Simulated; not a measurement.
# Ta5P4, PBE: a self-consistent calculation at fixed positions

Program: an electronic-structure code (development build), plane waves with its own PAW datasets. The cell is a known structure type with other elements put in, then strained and with its atoms displaced. It was generated, and needn't be a real material.

## Input

Lengths are in Å, energies in eV and positions fractional. Keys for the starting density, mixing and convergence are left out.

```yaml
crystal:
  lattice:
    - [-0.019442, 0.021477, 3.240475]
    - [4.589529, -4.700898, 1.561791]
    - [4.644678, 4.736606, -1.617331]
  atoms:
    - { symbol: Ta, position: [0.944566, 0.989349, 0.983207] }
    - { symbol: P, position: [0.301131, 0.76614, 0.354926] }
    - { symbol: P, position: [0.083013, 0.672055, 0.782657] }
    - { symbol: P, position: [0.744929, 0.242785, 0.678589] }
    - { symbol: P, position: [0.923122, 0.358568, 0.226561] }
    - { symbol: Ta, position: [0.338828, 0.959206, 0.673972] }
    - { symbol: Ta, position: [0.293459, 0.305513, 0.941987] }
    - { symbol: Ta, position: [0.585749, 0.076261, 0.35302] }
    - { symbol: Ta, position: [0.64091, 0.681701, 0.054589] }
kpoints:
  mp_grid: { grid: [6, 3, 3], shift: [0.0, 0.5, 0.0] }
magnetization:
  spin_polarized: false
scf:
  occupations: { method: fermi_dirac, width: 0.0111 }
  lower_state_search: "off"
hamiltonian:
  pseudopotentials: { kind: paw }
  xc: pbe
basis:
  ecutwfc: 420
```

## Result

- Free energy: -52687.0469 eV per cell, -5854.1163 eV per atom (its zero depends on the PAW datasets)
- Energy extrapolated to zero smearing: -52687.0459 eV per cell
- Valence electrons: 85
- k-points at the start of the run: 28
- Spin: not polarised

Electrons near each atom are the smooth valence density's integral over a sphere (radii in Å: Ta 1.40, P 1.39). The spheres may overlap, only waves up to 11 Å⁻¹ are summed, and the values aren't ionic charges.

| Atom | Electrons |
|---|---|
| Ta 1 | 11.98 |
| P 2 | 4.84 |
| P 3 | 5.15 |
| P 4 | 5.31 |
| P 5 | 4.94 |
| Ta 6 | 11.90 |
| Ta 7 | 11.81 |
| Ta 8 | 11.52 |
| Ta 9 | 11.79 |

Long-wave Fourier components of the smooth valence density, as its integral over the cell times exp(-iG·r), in electrons:

| h k l | d, Å | Re | Im |
|---|---|---|---|
| 0 0 1 | 6.633 | 17.3 | 2.85 |
| 0 1 0 | 6.582 | 19.4 | -1.50 |
| 0 1 -1 | 4.729 | -8.16 | -1.48 |
| 0 1 1 | 4.617 | -6.87 | 4.70 |
| 0 0 2 | 3.316 | 6.38 | 3.53 |
| 0 2 0 | 3.291 | 1.69 | -1.73 |
| 1 0 0 | 3.078 | -6.58 | -1.28 |
| 1 0 -1 | 3.069 | -3.78 | -1.40 |
| 1 1 -1 | 3.053 | -2.82 | -0.83 |
| 1 1 0 | 3.046 | -4.61 | -0.78 |
| 0 1 -2 | 2.991 | -8.74 | -1.30 |
| 0 2 -1 | 2.977 | 1.09 | 0.11 |
| 0 1 2 | 2.933 | 6.99 | 2.99 |
| 0 2 1 | 2.920 | -12.2 | 3.26 |

This state isn't known to be the ground state.
